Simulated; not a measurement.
# Hf4O8, a composed functional +U: a self-consistent calculation at fixed positions

Program: an electronic-structure code (development build), plane waves with its own PAW datasets. The cell matches entry 4001331 of the Crystallography Open Database, at 1.002 times its volume per atom.

## Input

Lengths are in Å, energies in eV and positions fractional. Keys for the starting density, mixing and convergence are left out.

```yaml
crystal:
  lattice:
    - [5.153108, 0.0, 0.0]
    - [0.0, 5.188228, 0.0]
    - [-0.831335, 0.0, 5.279872]
  atoms:
    - { symbol: Hf, position: [0.28, 0.0492, 0.217] }
    - { symbol: Hf, position: [0.72, 0.5492, 0.283] }
    - { symbol: Hf, position: [0.72, 0.9508, 0.783] }
    - { symbol: Hf, position: [0.28, 0.4508, 0.717] }
    - { symbol: O, position: [0.0693, 0.3265, 0.3429] }
    - { symbol: O, position: [0.9307, 0.8265, 0.1571] }
    - { symbol: O, position: [0.9307, 0.6735, 0.6571] }
    - { symbol: O, position: [0.0693, 0.1735, 0.8429] }
    - { symbol: O, position: [0.4607, 0.7489, 0.4888] }
    - { symbol: O, position: [0.5393, 0.2489, 0.0112] }
    - { symbol: O, position: [0.5393, 0.2511, 0.5112] }
    - { symbol: O, position: [0.4607, 0.7511, 0.9888] }
kpoints:
  mp_grid: { grid: [4, 4, 4], shift: [0.0, 0.0, 0.0] }
magnetization:
  spin_polarized: false
scf:
  occupations: { method: fermi_dirac }
  lower_state_search: "off"
hamiltonian:
  pseudopotentials: { kind: paw }
  xc: { exchange: r2scan, correlation: pbesol }
  hubbard:
    projectors: all-electron-ortho-atomic
    sites: [{ species: Hf, l: d, u_eff: 4.45 }]
basis:
  ecutwfc: 500
```

## Result

- Free energy: -67551.0881 eV per cell, -5629.2573 eV per atom (its zero depends on the PAW datasets)
- Energy extrapolated to zero smearing: -67551.0881 eV per cell
- Valence electrons: 152
- k-points at the start of the run: 30
- Spin: not polarised

Electrons near each atom are the smooth valence density's integral over a sphere (radii in Å: Hf 1.40, O 0.95). The spheres may overlap, only waves up to 11 Å⁻¹ are summed, and the values aren't ionic charges.

| Atom | Electrons |
|---|---|
| Hf 1 | 24.14 |
| Hf 2 | 24.14 |
| Hf 3 | 24.14 |
| Hf 4 | 24.14 |
| O 5 | 5.91 |
| O 6 | 5.91 |
| O 7 | 5.91 |
| O 8 | 5.91 |
| O 9 | 5.91 |
| O 10 | 5.91 |
| O 11 | 5.91 |
| O 12 | 5.91 |

Eigenvalues of the Hubbard occupation matrices (for one spin):

- Hf 1 5d: 0.13 0.15 0.19 0.23 0.26
- Hf 2 5d: 0.13 0.15 0.19 0.23 0.26
- Hf 3 5d: 0.13 0.15 0.19 0.23 0.26
- Hf 4 5d: 0.13 0.15 0.19 0.23 0.26

Long-wave Fourier components of the smooth valence density, as its integral over the cell times exp(-iG·r), in electrons:

| h k l | d, Å | Re | Im |
|---|---|---|---|
| 1 0 0 | 5.090 | -17.6 | 0.00 |
| 0 1 1 | 3.701 | 20.6 | 0.00 |
| 0 1 -1 | 3.701 | 20.6 | 0.00 |
| 1 1 0 | 3.634 | -25.6 | 0.00 |
| 1 -1 0 | 3.634 | 25.6 | 0.00 |
| 1 1 -1 | 3.162 | 63.8 | 0.00 |
| 1 -1 -1 | 3.162 | 63.8 | 0.00 |
| 1 1 1 | 2.849 | -56.7 | 0.00 |
| 1 -1 1 | 2.849 | -56.7 | 0.00 |
| 0 0 2 | 2.640 | -48.0 | 0.00 |
| 0 2 0 | 2.594 | 24.6 | 0.00 |
| 2 0 0 | 2.545 | -32.2 | 0.00 |
| 1 0 -2 | 2.508 | 6.40 | 0.00 |
| 0 1 2 | 2.353 | 3.23 | 0.00 |

This state isn't known to be the ground state.
